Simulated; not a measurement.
# F6Rb2Cu, a composed functional +U: a self-consistent calculation at fixed positions

Program: an electronic-structure code (development build), plane waves with its own PAW datasets. The cell is a slab in vacuum. It was generated, and needn't be a real material.

## Input

Lengths are in Å, energies in eV and positions fractional. Keys for the starting density, mixing and convergence are left out.

```yaml
crystal:
  lattice:
    - [8.637602, 0.0, 0.0]
    - [0.212138, -6.093318, 0.0]
    - [0.0, 0.0, 18.87725926]
  atoms:
    - { symbol: F, position: [0.930357, 0.672385, 0.51847516] }
    - { symbol: F, position: [0.426565, 0.569892, 0.54354199] }
    - { symbol: F, position: [0.914476, 0.09323, 0.52686552] }
    - { symbol: F, position: [0.12897, 0.883851, 0.45749968] }
    - { symbol: F, position: [0.395085, 0.214586, 0.54972277] }
    - { symbol: F, position: [0.699207, 0.913563, 0.45027723] }
    - { symbol: Rb, position: [0.643655, 0.394884, 0.45795658] }
    - { symbol: Rb, position: [0.161207, 0.394971, 0.45284923] }
    - { symbol: Cu, position: [0.896322, 0.873481, 0.45570058] }
kpoints:
  mp_grid: { grid: [2, 3, 1], shift: [0.0, 0.5, 0.0] }
magnetization:
  spin_polarized: true
scf:
  occupations: { method: fermi_dirac }
hamiltonian:
  pseudopotentials: { kind: paw }
  xc: { exchange: r2scan, correlation: pbe }
  hubbard:
    projectors: all-electron-ortho-atomic
    sites: [{ species: Cu, l: d, u_eff: 4.5 }]
efield:
  axis: 3
  dipole_correction: true
  amplitude: 0.015
basis:
  ecutwfc: 500
```

## Result

- Free energy: -18039.6204 eV per cell, -2004.4023 eV per atom (its zero depends on the PAW datasets)
- Energy extrapolated to zero smearing: -18039.5667 eV per cell
- Valence electrons: 79
- k-points at the start of the run: 4
- Spin: collinear
- Total spin moment of the cell: about 3.0 μB

Electrons near each atom are the smooth valence density's integral over a sphere (radii in Å: F 0.96, Rb 1.40, Cu 1.40). The spheres may overlap, only waves up to 11 Å⁻¹ are summed, and the values aren't ionic charges. The spin moments are the program's own, from other spheres that don't overlap.

| Atom | Electrons | Spin moment, μB |
|---|---|---|
| F 1 | 6.73 | 0.24 |
| F 2 | 6.50 | 0.55 |
| F 3 | 6.60 | 0.38 |
| F 4 | 6.67 | 0.11 |
| F 5 | 6.46 | 0.61 |
| F 6 | 6.78 | 0.10 |
| Rb 7 | 7.46 | 0.00 |
| Rb 8 | 7.45 | 0.00 |
| Cu 9 | 19.70 | 0.88 |

Eigenvalues of the Hubbard occupation matrices (spin up; spin down):

- Cu 9 3d: 0.98 0.99 0.99 0.99 0.99; 0.38 0.72 0.99 0.99 0.99

Long-wave Fourier components of the smooth valence density, as its integral over the cell times exp(-iG·r), in electrons:

| h k l | d, Å | Re | Im |
|---|---|---|---|
| 0 0 1 | 18.877 | -75.5 | -7.56 |
| 0 0 2 | 9.439 | 65.6 | 13.9 |
| 1 0 0 | 8.632 | 16.7 | 11.0 |
| 1 0 1 | 7.851 | -11.9 | -16.8 |
| 1 0 -1 | 7.851 | -20.9 | -4.63 |
| 1 0 2 | 6.370 | 6.91 | 21.1 |
| 1 0 -2 | 6.370 | 23.7 | -1.45 |
| 0 0 3 | 6.292 | -50.8 | -18.0 |
| 0 1 0 | 6.093 | 9.84 | 10.4 |
| 0 1 1 | 5.799 | -4.98 | -14.2 |
| 0 1 -1 | 5.799 | -14.0 | -6.13 |
| 0 1 2 | 5.119 | -0.13 | 17.2 |
| 0 1 -2 | 5.119 | 16.9 | 1.70 |
| 1 0 3 | 5.085 | -2.47 | -23.5 |

This state isn't known to be the ground state.
